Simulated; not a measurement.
# Te2I2Bi2, a composed functional: a self-consistent calculation at fixed positions

Program: an electronic-structure code (development build), plane waves with its own PAW datasets. The cell is strained, with displaced atoms. It was generated, and needn't be a real material.

## Input

Lengths are in Å, energies in eV and positions fractional. Keys for the starting density, mixing and convergence are left out.

```yaml
crystal:
  lattice:
    - [6.644574, 3.828006, 0.007808]
    - [-2.223967, 3.843783, -0.008406]
    - [4.44702, -0.015792, 6.995899]
  atoms:
    - { symbol: Te, position: [0.129747, 0.21164, 0.416925] }
    - { symbol: Te, position: [0.627533, 0.713465, 0.433277] }
    - { symbol: I, position: [0.311302, 0.347519, 0.732123] }
    - { symbol: I, position: [0.814367, 0.856249, 0.724151] }
    - { symbol: Bi, position: [0.985565, 0.997028, 0.003177] }
    - { symbol: Bi, position: [0.491211, 0.503675, 0.999482] }
kpoints:
  mp_grid: { grid: [3, 4, 3], shift: [0.0, 0.5, 0.5] }
magnetization:
  spin_polarized: false
scf:
  occupations: { method: gaussian, width: 0.022 }
  lower_state_search: "off"
hamiltonian:
  pseudopotentials: { kind: paw }
  xc: { exchange: r2scan, correlation: pbesol }
basis:
  ecutwfc: 500
```

## Result

- Free energy: -53932.6051 eV per cell, -8988.7675 eV per atom (its zero depends on the PAW datasets)
- Energy extrapolated to zero smearing: -53932.6048 eV per cell
- Valence electrons: 96
- k-points at the start of the run: 18
- Spin: not polarised

Electrons near each atom are the smooth valence density's integral over a sphere (radii in Å: Te 1.40, I 1.40, Bi 1.40). The spheres may overlap, only waves up to 11 Å⁻¹ are summed, and the values aren't ionic charges.

| Atom | Electrons |
|---|---|
| Te 1 | 13.93 |
| Te 2 | 13.94 |
| I 3 | 14.98 |
| I 4 | 14.99 |
| Bi 5 | 12.57 |
| Bi 6 | 12.56 |

Long-wave Fourier components of the smooth valence density, as its integral over the cell times exp(-iG·r), in electrons:

| h k l | d, Å | Re | Im |
|---|---|---|---|
| 0 0 1 | 6.988 | -3.83 | 16.6 |
| 1 0 1 | 6.729 | -0.54 | -1.48 |
| 1 0 0 | 6.717 | 0.10 | 0.20 |
| 0 1 -1 | 4.237 | 0.14 | -0.53 |
| 0 1 0 | 4.228 | 0.71 | 0.05 |
| 1 0 2 | 3.985 | 0.68 | 1.95 |
| 1 0 -1 | 3.978 | 0.84 | 0.24 |
| 1 -1 1 | 3.846 | -1.79 | 4.65 |
| 1 1 0 | 3.840 | -5.06 | 3.13 |
| 2 0 1 | 3.834 | -4.55 | 3.99 |
| 0 0 2 | 3.494 | 8.65 | 10.8 |
| 1 -1 2 | 3.376 | 0.40 | 10.6 |
| 1 1 -1 | 3.368 | 55.4 | 20.3 |
| 2 0 2 | 3.364 | 52.4 | -21.4 |

This state isn't known to be the ground state.
